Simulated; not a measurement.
# I3CsGe, a composed functional: a self-consistent calculation at fixed positions

Program: an electronic-structure code (development build), plane waves with its own PAW datasets. The cell is strained, with displaced atoms. It was generated, and needn't be a real material.

## Input

Lengths are in Å, energies in eV and positions fractional. Keys for the starting density, mixing and convergence are left out.

```yaml
crystal:
  lattice:
    - [4.24765, 2.459882, 3.584694]
    - [-4.249204, 2.44023, 3.599937]
    - [-0.017796, -4.890944, 3.586054]
  atoms:
    - { symbol: I, position: [0.493144, 0.012829, 0.497718] }
    - { symbol: I, position: [0.499695, 0.525992, 0.007319] }
    - { symbol: I, position: [0.991887, 0.508267, 0.514945] }
    - { symbol: Cs, position: [0.010721, 0.018759, 0.029419] }
    - { symbol: Ge, position: [0.537069, 0.577403, 0.517023] }
kpoints:
  mp_grid: { grid: [3, 3, 3], shift: [0.5, 0.0, 0.5] }
magnetization:
  spin_polarized: false
scf:
  occupations: { method: fermi_dirac }
  lower_state_search: "off"
hamiltonian:
  pseudopotentials: { kind: paw }
  xc: { exchange: r2scan, correlation: pbe }
basis:
  ecutwfc: 500
```

## Result

- Free energy: -32575.1074 eV per cell, -6515.0215 eV per atom (its zero depends on the PAW datasets)
- Energy extrapolated to zero smearing: -32575.1073 eV per cell
- Valence electrons: 74
- k-points at the start of the run: 14
- Spin: not polarised

Electrons near each atom are the smooth valence density's integral over a sphere (radii in Å: I 1.40, Cs 1.40, Ge 1.40). The spheres may overlap, only waves up to 11 Å⁻¹ are summed, and the values aren't ionic charges.

| Atom | Electrons |
|---|---|
| I 1 | 15.11 |
| I 2 | 15.10 |
| I 3 | 15.09 |
| Cs 4 | 6.67 |
| Ge 5 | 12.50 |

Long-wave Fourier components of the smooth valence density, as its integral over the cell times exp(-iG·r), in electrons:

| h k l | d, Å | Re | Im |
|---|---|---|---|
| 0 1 0 | 6.076 | -19.1 | 6.99 |
| 1 0 0 | 6.075 | -20.3 | 2.50 |
| 0 0 1 | 6.061 | -20.5 | 0.60 |
| 0 1 1 | 4.353 | 1.29 | -6.12 |
| 1 1 0 | 4.346 | 0.29 | -9.93 |
| 1 0 1 | 4.334 | 2.42 | -3.14 |
| 1 0 -1 | 4.249 | 3.19 | -2.93 |
| 1 -1 0 | 4.248 | 2.81 | 2.25 |
| 0 1 -1 | 4.232 | 2.51 | -0.53 |
| 1 1 1 | 3.590 | 31.2 | 2.45 |
| 1 -1 -1 | 3.489 | 27.8 | 3.13 |
| 1 1 -1 | 3.476 | 29.3 | 5.06 |
| 1 -1 1 | 3.469 | 27.5 | 1.01 |
| 0 2 0 | 3.038 | 38.3 | -14.6 |

This state isn't known to be the ground state.
